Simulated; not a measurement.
# K4P4Na2Pb2, a composed functional: a self-consistent calculation at fixed positions

Program: an electronic-structure code (development build), plane waves with its own PAW datasets. The cell is a known structure type with other elements put in, at an estimated volume, with no exact symmetry. It was generated, and needn't be a real material.

## Input

Lengths are in Å, energies in eV and positions fractional. Keys for the starting density, mixing and convergence are left out.

```yaml
crystal:
  lattice:
    - [0.04109991, 0.01303751, 6.76204026]
    - [6.86324274, 0.01053503, 0.04123293]
    - [3.42287369, 7.68473982, -3.34575184]
  atoms:
    - { symbol: K, position: [0.845146, 0.375309, 0.64885] }
    - { symbol: K, position: [0.200494, 0.573678, 0.375511] }
    - { symbol: K, position: [0.670236, 0.071352, 0.336985] }
    - { symbol: K, position: [0.307848, 0.960623, 0.63145] }
    - { symbol: P, position: [0.588507, 0.602371, 0.187846] }
    - { symbol: P, position: [0.408677, 0.40051, 0.795233] }
    - { symbol: P, position: [0.896495, 0.805803, 0.802734] }
    - { symbol: P, position: [0.108077, 0.205081, 0.192051] }
    - { symbol: Na, position: [0.243411, 0.012375, 0.007407] }
    - { symbol: Na, position: [0.736852, 0.009869, 0.01296] }
    - { symbol: Pb, position: [0.761216, 0.52375, 0.002201] }
    - { symbol: Pb, position: [0.31373, 0.504673, 0.02649] }
kpoints:
  mp_grid: { grid: [3, 3, 3], shift: [0.5, 0.0, 0.0] }
magnetization:
  spin_polarized: false
scf:
  occupations: { method: fermi_dirac }
  lower_state_search: "off"
hamiltonian:
  pseudopotentials: { kind: paw }
  xc: { exchange: r2scan, correlation: pbe }
basis:
  ecutwfc: 500
```

## Result

- Free energy: -36024.8810 eV per cell, -3002.0734 eV per atom (its zero depends on the PAW datasets)
- Energy extrapolated to zero smearing: -36024.8103 eV per cell
- Valence electrons: 102
- k-points at the start of the run: 14
- Spin: not polarised

Electrons near each atom are the smooth valence density's integral over a sphere (radii in Å: K 1.40, P 1.39, Na 1.40, Pb 1.40). The spheres may overlap, only waves up to 11 Å⁻¹ are summed, and the values aren't ionic charges.

| Atom | Electrons |
|---|---|
| K 1 | 7.82 |
| K 2 | 7.83 |
| K 3 | 7.84 |
| K 4 | 7.83 |
| P 5 | 4.84 |
| P 6 | 4.36 |
| P 7 | 4.36 |
| P 8 | 4.38 |
| Na 9 | 8.27 |
| Na 10 | 8.26 |
| Pb 11 | 12.16 |
| Pb 12 | 12.29 |

Long-wave Fourier components of the smooth valence density, as its integral over the cell times exp(-iG·r), in electrons:

| h k l | d, Å | Re | Im |
|---|---|---|---|
| 0 0 1 | 7.686 | 27.7 | -3.13 |
| 0 1 1 | 6.274 | -9.27 | 3.40 |
| 0 1 0 | 6.260 | -9.29 | -2.50 |
| 1 0 0 | 6.198 | -4.24 | -0.71 |
| 1 0 -1 | 6.181 | -3.22 | 0.15 |
| 1 1 0 | 4.846 | 2.98 | -0.52 |
| 1 -1 -1 | 4.788 | 3.78 | -1.14 |
| 0 1 2 | 4.112 | -7.79 | 2.92 |
| 1 1 1 | 4.108 | 10.6 | -1.18 |
| 0 1 -1 | 4.100 | -5.60 | 0.83 |
| 1 0 1 | 4.091 | -4.71 | 6.29 |
| 1 1 -1 | 4.090 | -9.05 | -0.55 |
| 1 0 -2 | 4.076 | -0.04 | -1.99 |
| 1 -1 0 | 4.065 | -3.89 | 1.36 |

This state isn't known to be the ground state.
